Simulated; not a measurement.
# Ba2Ti2O6, PBE +U: a self-consistent calculation at fixed positions

Program: an electronic-structure code (development build), plane waves with its own PAW datasets. The cell matches entry 9016624 of the Crystallography Open Database, at 1.044 times its volume per atom.

## Input

Lengths are in Å, energies in eV and positions fractional. Keys for the starting density, mixing and convergence are left out.

```yaml
crystal:
  lattice:
    - [4.06199796, 0.0, 0.0]
    - [0.01162542, 4.06197767, 0.0]
    - [0.02325083, 0.02318997, 8.12393506]
  atoms:
    - { symbol: Ba, position: [0.0, 0.0, 0.0] }
    - { symbol: Ba, position: [0.0, 0.0, 0.5] }
    - { symbol: Ti, position: [0.4893, 0.4893, 0.24465] }
    - { symbol: Ti, position: [0.4893, 0.4893, 0.74465] }
    - { symbol: O, position: [0.5113, 0.5113, 0.01] }
    - { symbol: O, position: [0.5113, 0.5113, 0.51] }
    - { symbol: O, position: [0.02, 0.5113, 0.25565] }
    - { symbol: O, position: [0.02, 0.5113, 0.75565] }
    - { symbol: O, position: [0.5113, 0.02, 0.25565] }
    - { symbol: O, position: [0.5113, 0.02, 0.75565] }
kpoints:
  mp_grid: { grid: [5, 5, 3], shift: [0.0, 0.0, 0.0] }
magnetization:
  spin_polarized: true
scf:
  occupations: { method: fermi_dirac }
hamiltonian:
  pseudopotentials: { kind: paw }
  xc: pbe
  hubbard:
    projectors: all-electron-ortho-atomic
    sites: [{ species: Ti, l: d, u_eff: 6.34 }]
total_charge: 1
basis:
  ecutwfc: 420
```

## Result

- Free energy: -20318.1211 eV per cell, -2031.8121 eV per atom (its zero depends on the PAW datasets)
- Energy extrapolated to zero smearing: -20318.0345 eV per cell
- Valence electrons: 79
- k-points at the start of the run: 24
- Spin: collinear, with every site's spin moment under 0.01 μB

Electrons near each atom are the smooth valence density's integral over a sphere (radii in Å: Ba 1.40, Ti 1.40, O 0.95). The spheres may overlap, only waves up to 11 Å⁻¹ are summed, and the values aren't ionic charges.

| Atom | Electrons |
|---|---|
| Ba 1 | 7.38 |
| Ba 2 | 7.38 |
| Ti 3 | 11.44 |
| Ti 4 | 11.44 |
| O 5 | 5.66 |
| O 6 | 5.66 |
| O 7 | 5.66 |
| O 8 | 5.66 |
| O 9 | 5.66 |
| O 10 | 5.66 |

Long-wave Fourier components of the smooth valence density, as its integral over the cell times exp(-iG·r), in electrons:

| h k l | d, Å | Re | Im |
|---|---|---|---|
| 0 0 2 | 4.062 | -16.8 | -1.02 |
| 1 0 0 | 4.062 | -16.8 | -1.02 |
| 0 1 0 | 4.062 | -16.8 | -1.02 |
| 0 1 2 | 2.876 | 11.3 | 4.11 |
| 1 0 2 | 2.876 | 11.3 | 4.11 |
| 1 1 0 | 2.876 | 11.3 | 4.11 |
| 0 1 -2 | 2.868 | 11.1 | 0.00 |
| 1 0 -2 | 2.868 | 11.1 | 0.00 |
| 1 -1 0 | 2.868 | 11.1 | 0.00 |
| 1 1 2 | 2.352 | 14.0 | -8.27 |
| 1 -1 2 | 2.343 | 14.4 | -2.77 |
| 1 -1 -2 | 2.343 | 14.4 | 2.77 |
| 1 1 -2 | 2.343 | 14.4 | -2.77 |
| 0 0 4 | 2.031 | 29.8 | -2.04 |

This state isn't known to be the ground state.
